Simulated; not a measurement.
# V2O2, PBE: a self-consistent calculation at fixed positions

Program: an electronic-structure code (development build), plane waves with its own PAW datasets. The cell is a known structure type with other elements put in, at an estimated volume. It was generated, and needn't be a real material.

## Input

Lengths are in Å, energies in eV and positions fractional. Keys for the starting density, mixing and convergence are left out.

```yaml
crystal:
  lattice:
    - [4.37362912, 2.18681456, 2.18681456]
    - [2.18681456, 4.37362912, 2.18681456]
    - [2.18681456, 2.18681456, 4.37362912]
  atoms:
    - { symbol: V, position: [0.0, 0.0, 0.0], spin: 3.0 }
    - { symbol: V, position: [0.5, 0.5, 0.5], spin: 3.0 }
    - { symbol: O, position: [0.25, 0.25, 0.25] }
    - { symbol: O, position: [0.75, 0.75, 0.75] }
kpoints:
  mp_grid: { grid: [7, 7, 7], shift: [0.5, 0.5, 0.5] }
magnetization:
  spin_polarized: true
scf:
  occupations: { method: fermi_dirac }
hamiltonian:
  pseudopotentials: { kind: paw }
  xc: pbe
basis:
  ecutwfc: 420
```

## Result

- Free energy: -6960.8852 eV per cell, -1740.2213 eV per atom (its zero depends on the PAW datasets)
- Energy extrapolated to zero smearing: -6960.8677 eV per cell
- Valence electrons: 38
- k-points at the start of the run: 172 (the crystal's symmetry wasn't imposed)
- Spin: collinear
- Total spin moment of the cell: about 0.0 μB

Electrons near each atom are the smooth valence density's integral over a sphere (radii in Å: V 1.40, O 0.95). The spheres may overlap, only waves up to 11 Å⁻¹ are summed, and the values aren't ionic charges. The spin moments are the program's own, from other spheres that don't overlap.

| Atom | Electrons | Spin moment, μB |
|---|---|---|
| V 1 | 12.27 | -2.05 |
| V 2 | 12.27 | 2.05 |
| O 3 | 5.71 | 0.00 |
| O 4 | 5.71 | 0.00 |

Long-wave Fourier components of the smooth valence density, as its integral over the cell times exp(-iG·r), in electrons:

| h k l | d, Å | Re | Im |
|---|---|---|---|
| 0 1 1 | 2.525 | 6.87 | 0.00 |
| 1 0 1 | 2.525 | 6.87 | 0.00 |
| 1 1 0 | 2.525 | 6.87 | 0.00 |
| 2 2 2 | 2.525 | 6.90 | 0.00 |
| 1 1 2 | 2.187 | 19.5 | 0.00 |
| 1 2 1 | 2.187 | 19.5 | 0.00 |
| 2 1 1 | 2.187 | 19.5 | 0.00 |
| 3 2 3 | 1.546 | 11.9 | 0.00 |
| 0 1 -1 | 1.546 | 11.9 | 0.00 |
| 1 0 -1 | 1.546 | 11.9 | 0.00 |
| 1 -1 0 | 1.546 | 11.9 | 0.00 |
| 2 3 3 | 1.546 | 11.9 | 0.00 |
| 3 3 2 | 1.546 | 11.9 | 0.00 |
| 3 4 3 | 1.319 | 3.20 | 0.00 |

This state isn't known to be the ground state.
